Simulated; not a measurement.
# Sr3Pb3, PBE: a self-consistent calculation at fixed positions

Program: an electronic-structure code (development build), plane waves with its own PAW datasets. The cell is a stack of two films. It was generated, and needn't be a real material.

## Input

Lengths are in Å, energies in eV and positions fractional. Keys for the starting density, mixing and convergence are left out.

```yaml
crystal:
  lattice:
    - [4.712026, -0.048066, 0.077471]
    - [-0.073159, 7.202103, 0.103144]
    - [0.123456, 0.10799, 7.712437]
  atoms:
    - { symbol: Sr, position: [0.471222, 0.790504, 0.303893] }
    - { symbol: Sr, position: [0.982529, 0.286987, 0.167726] }
    - { symbol: Pb, position: [0.656267, 0.770726, 0.871189] }
    - { symbol: Pb, position: [0.64838, 0.279054, 0.881899] }
    - { symbol: Pb, position: [0.193264, 0.517684, 0.605277] }
    - { symbol: Sr, position: [0.165332, 0.99057, 0.593778] }
kpoints:
  mp_grid: { grid: [4, 3, 3], shift: [0.0, 0.5, 0.0] }
magnetization:
  spin_polarized: false
scf:
  occupations: { method: fermi_dirac }
  lower_state_search: "off"
hamiltonian:
  pseudopotentials: { kind: paw }
  xc: pbe
basis:
  ecutwfc: 420
```

## Result

- Free energy: -46351.0316 eV per cell, -7725.1719 eV per atom (its zero depends on the PAW datasets)
- Energy extrapolated to zero smearing: -46350.9514 eV per cell
- Valence electrons: 72
- k-points at the start of the run: 19
- Spin: not polarised

Electrons near each atom are the smooth valence density's integral over a sphere (radii in Å: Sr 1.40, Pb 1.40). The spheres may overlap, only waves up to 11 Å⁻¹ are summed, and the values aren't ionic charges.

| Atom | Electrons |
|---|---|
| Sr 1 | 8.03 |
| Sr 2 | 8.05 |
| Pb 3 | 11.96 |
| Pb 4 | 12.05 |
| Pb 5 | 11.98 |
| Sr 6 | 8.04 |

Long-wave Fourier components of the smooth valence density, as its integral over the cell times exp(-iG·r), in electrons:

| h k l | d, Å | Re | Im |
|---|---|---|---|
| 0 0 1 | 7.707 | 2.31 | 14.7 |
| 0 1 0 | 7.199 | -4.38 | 1.91 |
| 0 1 1 | 5.338 | -0.38 | -11.1 |
| 0 1 -1 | 5.187 | 1.89 | -4.22 |
| 1 0 0 | 4.709 | -4.96 | 1.03 |
| 1 0 1 | 4.079 | -11.3 | 20.1 |
| 1 -1 0 | 3.980 | -5.46 | 13.5 |
| 1 0 -1 | 3.961 | -5.08 | 26.7 |
| 1 1 0 | 3.904 | -0.06 | -7.52 |
| 0 0 2 | 3.853 | -2.52 | 2.67 |
| 0 2 0 | 3.599 | -12.6 | 9.38 |
| 1 -1 1 | 3.553 | 8.19 | 1.37 |
| 1 1 1 | 3.544 | -12.9 | -2.74 |
| 1 -1 -1 | 3.519 | -6.02 | -5.32 |

This state isn't known to be the ground state.
